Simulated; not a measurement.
# Bi2O4ClGd, PBE: a self-consistent calculation at fixed positions

Program: an electronic-structure code (development build), plane waves with its own PAW datasets. The cell is strained, with displaced atoms. It was generated, and needn't be a real material.

## Input

Lengths are in Å, energies in eV and positions fractional. Keys for the starting density, mixing and convergence are left out.

```yaml
crystal:
  lattice:
    - [3.946773, -0.024539, -0.137271]
    - [-0.024539, 3.893144, 0.036333]
    - [-0.315996, 0.083638, 9.081262]
  atoms:
    - { symbol: Bi, position: [0.479294, 0.494487, 0.725965] }
    - { symbol: Bi, position: [0.482616, 0.565305, 0.292749] }
    - { symbol: O, position: [0.550682, 0.0025, 0.822922] }
    - { symbol: O, position: [0.974638, 0.549879, 0.844121] }
    - { symbol: O, position: [0.500259, 0.982387, 0.175723] }
    - { symbol: O, position: [0.05637, 0.526675, 0.152661] }
    - { symbol: Cl, position: [0.98314, 0.014818, 0.527974] }
    - { symbol: Gd, position: [0.036354, 0.986184, 0.973102] }
kpoints:
  mp_grid: { grid: [5, 5, 2], shift: [0.5, 0.5, 0.0] }
magnetization:
  spin_polarized: false
scf:
  occupations: { method: fermi_dirac }
  lower_state_search: "off"
hamiltonian:
  pseudopotentials: { kind: paw }
  xc: pbe
basis:
  ecutwfc: 420
```

## Result

- Free energy: -37470.8027 eV per cell, -4683.8503 eV per atom (its zero depends on the PAW datasets)
- Energy extrapolated to zero smearing: -37470.4346 eV per cell
- Valence electrons: 79
- k-points at the start of the run: 26
- Spin: not polarised

Electrons near each atom are the smooth valence density's integral over a sphere (radii in Å: Bi 1.40, O 0.95, Cl 1.28, Gd 1.40). The spheres may overlap, only waves up to 11 Å⁻¹ are summed, and the values aren't ionic charges.

| Atom | Electrons |
|---|---|
| Bi 1 | 12.81 |
| Bi 2 | 12.99 |
| O 3 | 5.75 |
| O 4 | 5.75 |
| O 5 | 5.71 |
| O 6 | 5.65 |
| Cl 7 | 6.19 |
| Gd 8 | 15.94 |

Long-wave Fourier components of the smooth valence density, as its integral over the cell times exp(-iG·r), in electrons:

| h k l | d, Å | Re | Im |
|---|---|---|---|
| 0 0 1 | 9.064 | 16.1 | 4.28 |
| 0 0 2 | 4.532 | -12.1 | 4.80 |
| 1 0 0 | 3.939 | -2.50 | -4.07 |
| 0 1 0 | 3.892 | -1.11 | 7.10 |
| 1 0 -1 | 3.708 | 15.4 | -5.72 |
| 0 1 1 | 3.600 | 13.9 | 4.06 |
| 0 1 -1 | 3.554 | 6.56 | 0.08 |
| 1 0 1 | 3.525 | 9.39 | 0.43 |
| 1 0 -2 | 3.081 | 32.3 | -1.68 |
| 0 0 3 | 3.021 | -2.44 | 4.88 |
| 0 1 2 | 2.979 | 22.2 | -1.78 |
| 0 1 -2 | 2.927 | 26.0 | -3.89 |
| 1 0 2 | 2.876 | 25.7 | 0.05 |
| 1 -1 0 | 2.785 | 9.49 | 2.43 |

This state isn't known to be the ground state.
